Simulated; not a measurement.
# CCe3Al, a composed functional: a self-consistent calculation at fixed positions

Program: an electronic-structure code (development build), plane waves with its own PAW datasets. The cell is a known structure type with other elements put in, then strained and with its atoms displaced. It was generated, and needn't be a real material.

## Input

Lengths are in Å, energies in eV and positions fractional. Keys for the starting density, mixing and convergence are left out.

```yaml
crystal:
  lattice:
    - [5.11454, 0.015398, 0.020124]
    - [0.015398, 4.93663, -0.06443]
    - [0.020124, -0.06443, 5.041807]
  atoms:
    - { symbol: C, position: [0.503298, 0.506162, 0.483556] }
    - { symbol: Ce, position: [0.463055, 0.542705, 0.010993] }
    - { symbol: Ce, position: [0.965477, 0.500975, 0.496102] }
    - { symbol: Ce, position: [0.506761, 0.966904, 0.486323] }
    - { symbol: Al, position: [0.018147, 0.023778, 0.997553] }
kpoints:
  mp_grid: { grid: [4, 4, 4], shift: [0.0, 0.5, 0.5] }
magnetization:
  spin_polarized: false
scf:
  occupations: { method: fermi_dirac }
  lower_state_search: "off"
hamiltonian:
  pseudopotentials: { kind: paw }
  xc: { exchange: { rpbe: 0.41, b88: 0.59 }, correlation: pbe }
basis:
  ecutwfc: 420
```

## Result

- Free energy: -20576.1342 eV per cell, -4115.2268 eV per atom (its zero depends on the PAW datasets)
- Energy extrapolated to zero smearing: -20575.8904 eV per cell
- Valence electrons: 43
- k-points at the start of the run: 32
- Spin: not polarised

Electrons near each atom are the smooth valence density's integral over a sphere (radii in Å: C 1.06, Ce 1.40, Al 1.40). The spheres may overlap, only waves up to 11 Å⁻¹ are summed, and the values aren't ionic charges.

| Atom | Electrons |
|---|---|
| C 1 | 3.79 |
| Ce 2 | 9.42 |
| Ce 3 | 9.41 |
| Ce 4 | 9.49 |
| Al 5 | 1.83 |

Long-wave Fourier components of the smooth valence density, as its integral over the cell times exp(-iG·r), in electrons:

| h k l | d, Å | Re | Im |
|---|---|---|---|
| 1 0 0 | 5.114 | -10.0 | 0.10 |
| 0 0 1 | 5.040 | -9.91 | -1.85 |
| 0 1 0 | 4.935 | -9.73 | 3.82 |
| 1 0 1 | 3.604 | -1.81 | -1.98 |
| 1 0 -1 | 3.576 | -1.72 | -4.16 |
| 0 1 -1 | 3.573 | -1.94 | -0.35 |
| 1 1 0 | 3.563 | -1.87 | -2.90 |
| 1 -1 0 | 3.540 | -2.42 | 3.02 |
| 0 1 1 | 3.482 | -1.43 | 0.38 |
| 1 -1 1 | 2.930 | 10.5 | 1.88 |
| 1 1 -1 | 2.927 | 11.0 | 1.63 |
| 1 1 1 | 2.892 | 10.5 | 1.45 |
| 1 -1 -1 | 2.865 | 9.58 | 1.91 |
| 2 0 0 | 2.557 | 11.4 | 2.42 |

This state isn't known to be the ground state.
